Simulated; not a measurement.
# Ru3B2Gd, PBE: a self-consistent calculation at fixed positions

Program: an electronic-structure code (development build), plane waves with its own PAW datasets. The cell is a crystal's, with a point defect. It was generated, and needn't be a real material.

## Input

Lengths are in Å, energies in eV and positions fractional. Keys for the starting density, mixing and convergence are left out.

```yaml
crystal:
  lattice:
    - [5.347378, -0.050349, 0.048942]
    - [-2.717292, 4.663729, -0.042919]
    - [0.026943, -0.011727, 2.963764]
  atoms:
    - { symbol: Ru, position: [0.995622, 0.985175, 0.91615], spin: 2.0 }
    - { symbol: B, position: [0.34054, 0.692354, 0.049223] }
    - { symbol: B, position: [0.661537, 0.324352, 0.01342] }
    - { symbol: Ru, position: [0.499161, 0.994448, 0.519466], spin: 2.0 }
    - { symbol: Gd, position: [0.505641, 0.505193, 0.516079], spin: 7.0 }
    - { symbol: Ru, position: [0.004587, 0.501229, 0.522063], spin: 2.0 }
kpoints:
  mp_grid: { grid: [4, 4, 6], shift: [0.5, 0.5, 0.5] }
magnetization:
  spin_polarized: true
scf:
  occupations: { method: fermi_dirac }
  lower_state_search: "off"
hamiltonian:
  pseudopotentials: { kind: paw }
  xc: pbe
basis:
  ecutwfc: 420
```

## Result

- Free energy: -27275.4125 eV per cell, -4545.9021 eV per atom (its zero depends on the PAW datasets)
- Energy extrapolated to zero smearing: -27275.3433 eV per cell
- Valence electrons: 72
- k-points at the start of the run: 48
- Spin: collinear
- Total spin moment of the cell: about 6.8 μB

Electrons near each atom are the smooth valence density's integral over a sphere (radii in Å: Ru 1.40, B 1.15, Gd 1.40). The spheres may overlap, only waves up to 11 Å⁻¹ are summed, and the values aren't ionic charges. The spin moments are the program's own, from other spheres that don't overlap.

| Atom | Electrons | Spin moment, μB |
|---|---|---|
| Ru 1 | 14.88 | -0.13 |
| B 2 | 3.56 | 0.01 |
| B 3 | 3.42 | 0.01 |
| Ru 4 | 15.84 | 0.00 |
| Gd 5 | 16.87 | 6.57 |
| Ru 6 | 15.67 | 0.00 |

Long-wave Fourier components of the smooth valence density, as its integral over the cell times exp(-iG·r), in electrons:

| h k l | d, Å | Re | Im |
|---|---|---|---|
| 1 -1 0 | 4.670 | -1.20 | -0.35 |
| 0 1 0 | 4.638 | -3.05 | 2.29 |
| 1 0 0 | 4.595 | -3.55 | 0.43 |
| 0 0 1 | 2.963 | -18.4 | 7.81 |
| 1 -2 0 | 2.699 | 1.47 | -0.95 |
| 2 -1 0 | 2.673 | 1.58 | 0.37 |
| 1 1 0 | 2.655 | 3.01 | 0.20 |
| 1 -1 1 | 2.525 | 13.4 | 2.17 |
| 0 1 -1 | 2.506 | 15.0 | -3.13 |
| 1 0 1 | 2.504 | 14.2 | 3.69 |
| 0 1 1 | 2.489 | 14.4 | 3.12 |
| 1 -1 -1 | 2.480 | 12.4 | -3.95 |
| 1 0 -1 | 2.477 | 14.7 | -3.23 |
| 2 -2 0 | 2.335 | 29.0 | -1.85 |

This state isn't known to be the ground state.
